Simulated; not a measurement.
# AgHg2Mo, ωPBEh: a self-consistent calculation at fixed positions

Program: an electronic-structure code (development build), plane waves with its own PAW datasets. The cell is a known structure type with other elements put in, then strained and with its atoms displaced. It was generated, and needn't be a real material.

## Input

Lengths are in Å, energies in eV and positions fractional. Keys for the starting density, mixing and convergence are left out.

```yaml
crystal:
  lattice:
    - [4.273147, -0.066137, -0.066694]
    - [-0.066137, 4.319667, -0.025754]
    - [-0.065248, -0.025196, 4.26336]
  atoms:
    - { symbol: Ag, position: [0.005977, 0.983377, 0.00595], spin: 0.0 }
    - { symbol: Hg, position: [0.003485, 0.502471, 0.498078], spin: 0.0 }
    - { symbol: Hg, position: [0.506451, 0.004257, 0.5159], spin: 0.0 }
    - { symbol: Mo, position: [0.494974, 0.493176, 0.995663], spin: 2.0 }
kpoints:
  mp_grid: { grid: [4, 4, 4], shift: [0, 0, 0] }
magnetization:
  spin_polarized: true
scf:
  occupations: { method: fermi_dirac }
hamiltonian:
  pseudopotentials: { kind: paw }
  xc: wpbeh
basis:
  ecutwfc: 420
```

## Result

- Free energy: -40155.3987 eV per cell, -10038.8497 eV per atom (its zero depends on the PAW datasets)
- Energy extrapolated to zero smearing: -40155.3722 eV per cell
- Valence electrons: 73
- k-points at the start of the run: 36
- Spin: collinear
- Total spin moment of the cell: about 2.9 μB

Electrons near each atom are the smooth valence density's integral over a sphere (radii in Å: Ag 1.40, Hg 1.40, Mo 1.40). The spheres may overlap, only waves up to 11 Å⁻¹ are summed, and the values aren't ionic charges. The spin moments are the program's own, from other spheres that don't overlap.

| Atom | Electrons | Spin moment, μB |
|---|---|---|
| Ag 1 | 18.12 | 0.00 |
| Hg 2 | 18.67 | -0.04 |
| Hg 3 | 18.66 | -0.04 |
| Mo 4 | 12.30 | 2.64 |

Long-wave Fourier components of the smooth valence density, as its integral over the cell times exp(-iG·r), in electrons:

| h k l | d, Å | Re | Im |
|---|---|---|---|
| 0 1 0 | 4.318 | 5.07 | 0.99 |
| 1 0 0 | 4.270 | 5.16 | -0.61 |
| 0 0 1 | 4.262 | -5.59 | 1.08 |
| 1 -1 0 | 3.084 | -4.94 | -1.66 |
| 1 0 -1 | 3.065 | 5.02 | 1.16 |
| 0 1 -1 | 3.052 | 4.93 | 0.42 |
| 0 1 1 | 3.014 | 5.12 | 1.85 |
| 1 1 0 | 2.990 | -4.70 | 2.73 |
| 1 0 1 | 2.970 | 4.88 | -3.01 |
| 1 -1 -1 | 2.515 | 38.1 | -0.67 |
| 1 1 -1 | 2.484 | 37.6 | 1.23 |
| 1 -1 1 | 2.483 | 37.4 | -2.94 |
| 1 1 1 | 2.413 | 36.2 | -1.02 |
| 0 2 0 | 2.159 | 31.4 | 1.61 |

This state isn't known to be the ground state.
